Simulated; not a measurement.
# HgO2Rb2, RPBE: a self-consistent calculation at fixed positions

Program: an electronic-structure code (development build), plane waves with its own PAW datasets. The cell is a slab in vacuum. It was generated, and needn't be a real material.

## Input

Lengths are in Å, energies in eV and positions fractional. Keys for the starting density, mixing and convergence are left out.

```yaml
crystal:
  lattice:
    - [7.634189, 0.0, 0.0]
    - [1.215156, -3.906838, 0.0]
    - [0.0, 0.0, 15.212186]
  atoms:
    - { symbol: Hg, position: [0.006278, 0.00481, 0.012529] }
    - { symbol: O, position: [0.745045, 0.141469, 0.053843] }
    - { symbol: O, position: [0.409832, 0.838673, 0.238335] }
    - { symbol: Rb, position: [0.392779, 0.322257, 0.100908] }
    - { symbol: Rb, position: [0.77457, 0.643314, 0.193478] }
kpoints:
  mp_grid: { grid: [3, 5, 1], shift: [0.5, 0.0, 0.0] }
magnetization:
  spin_polarized: false
scf:
  occupations: { method: methfessel_paxton, width: 0.0149 }
  lower_state_search: "off"
hamiltonian:
  pseudopotentials: { kind: paw }
  xc: rpbe
basis:
  ecutwfc: 420
```

## Result

- Free energy: -21510.8155 eV per cell, -4302.1631 eV per atom (its zero depends on the PAW datasets)
- Energy extrapolated to zero smearing: -21510.8153 eV per cell
- Valence electrons: 50
- k-points at the start of the run: 8
- Spin: not polarised

Electrons near each atom are the smooth valence density's integral over a sphere (radii in Å: Hg 1.40, O 0.95, Rb 1.40). The spheres may overlap, only waves up to 11 Å⁻¹ are summed, and the values aren't ionic charges.

| Atom | Electrons |
|---|---|
| Hg 1 | 18.60 |
| O 2 | 5.51 |
| O 3 | 5.32 |
| Rb 4 | 7.48 |
| Rb 5 | 7.47 |

Long-wave Fourier components of the smooth valence density, as its integral over the cell times exp(-iG·r), in electrons:

| h k l | d, Å | Re | Im |
|---|---|---|---|
| 0 0 1 | 15.212 | 35.5 | -22.7 |
| 0 0 2 | 7.606 | 13.4 | -19.7 |
| 1 0 0 | 7.290 | 8.12 | 4.64 |
| 1 0 1 | 6.574 | 15.7 | 9.56 |
| 1 0 -1 | 6.574 | 10.4 | -2.52 |
| 1 0 2 | 5.263 | 22.4 | 3.04 |
| 1 0 -2 | 5.263 | 15.6 | -1.73 |
| 0 0 3 | 5.071 | 10.2 | -6.25 |
| 1 0 3 | 4.163 | 17.5 | -4.28 |
| 1 0 -3 | 4.163 | 15.4 | 2.13 |
| 1 1 0 | 3.969 | 12.9 | -0.24 |
| 0 1 0 | 3.907 | 15.1 | -0.64 |
| 1 1 1 | 3.841 | 12.2 | 7.69 |
| 1 1 -1 | 3.841 | 19.3 | 2.48 |

This state isn't known to be the ground state.
